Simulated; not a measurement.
# Bi2Cd2, PBE: a self-consistent calculation at fixed positions

Program: an electronic-structure code (development build), plane waves with its own PAW datasets. The cell is a known structure type with other elements put in, then strained and with its atoms displaced. It was generated, and needn't be a real material.

## Input

Lengths are in Å, energies in eV and positions fractional. Keys for the starting density, mixing and convergence are left out.

```yaml
crystal:
  lattice:
    - [5.07315, 0.175374, -0.081564]
    - [0.175374, 5.174794, -0.00087]
    - [-0.071267, -0.00076, 4.561139]
  atoms:
    - { symbol: Bi, position: [0.007869, 0.019068, 0.976115] }
    - { symbol: Bi, position: [0.52353, 0.585356, 0.023366] }
    - { symbol: Cd, position: [0.942841, 0.53157, 0.460459] }
    - { symbol: Cd, position: [0.450714, 0.99799, 0.444136] }
kpoints:
  mp_grid: { grid: [4, 4, 4], shift: [0.5, 0.0, 0.0] }
magnetization:
  spin_polarized: false
scf:
  occupations: { method: gaussian, width: 0.0595 }
  lower_state_search: "off"
hamiltonian:
  pseudopotentials: { kind: paw }
  xc: pbe
basis:
  ecutwfc: 420
```

## Result

- Free energy: -41301.0834 eV per cell, -10325.2709 eV per atom (its zero depends on the PAW datasets)
- Energy extrapolated to zero smearing: -41301.0791 eV per cell
- Valence electrons: 70
- k-points at the start of the run: 32
- Spin: not polarised

Electrons near each atom are the smooth valence density's integral over a sphere (radii in Å: Bi 1.40, Cd 1.40). The spheres may overlap, only waves up to 11 Å⁻¹ are summed, and the values aren't ionic charges.

| Atom | Electrons |
|---|---|
| Bi 1 | 12.73 |
| Bi 2 | 12.79 |
| Cd 3 | 18.64 |
| Cd 4 | 18.65 |

Long-wave Fourier components of the smooth valence density, as its integral over the cell times exp(-iG·r), in electrons:

| h k l | d, Å | Re | Im |
|---|---|---|---|
| 0 1 0 | 5.166 | 1.89 | 8.22 |
| 1 0 0 | 5.062 | -0.17 | 1.93 |
| 0 0 1 | 4.559 | -9.77 | -9.72 |
| 1 1 0 | 3.746 | -12.5 | -15.0 |
| 1 -1 0 | 3.498 | -9.02 | -8.01 |
| 1 0 -1 | 3.443 | -0.12 | -4.00 |
| 0 1 1 | 3.421 | 2.94 | 1.46 |
| 0 1 -1 | 3.416 | -0.27 | -0.45 |
| 1 0 1 | 3.336 | -0.11 | 4.02 |
| 1 1 -1 | 2.927 | 40.2 | -7.83 |
| 1 1 1 | 2.863 | 34.5 | 7.69 |
| 1 -1 -1 | 2.806 | 38.5 | 6.32 |
| 1 -1 1 | 2.745 | 32.5 | 20.0 |
| 0 2 0 | 2.583 | 32.6 | -11.6 |

This state isn't known to be the ground state.
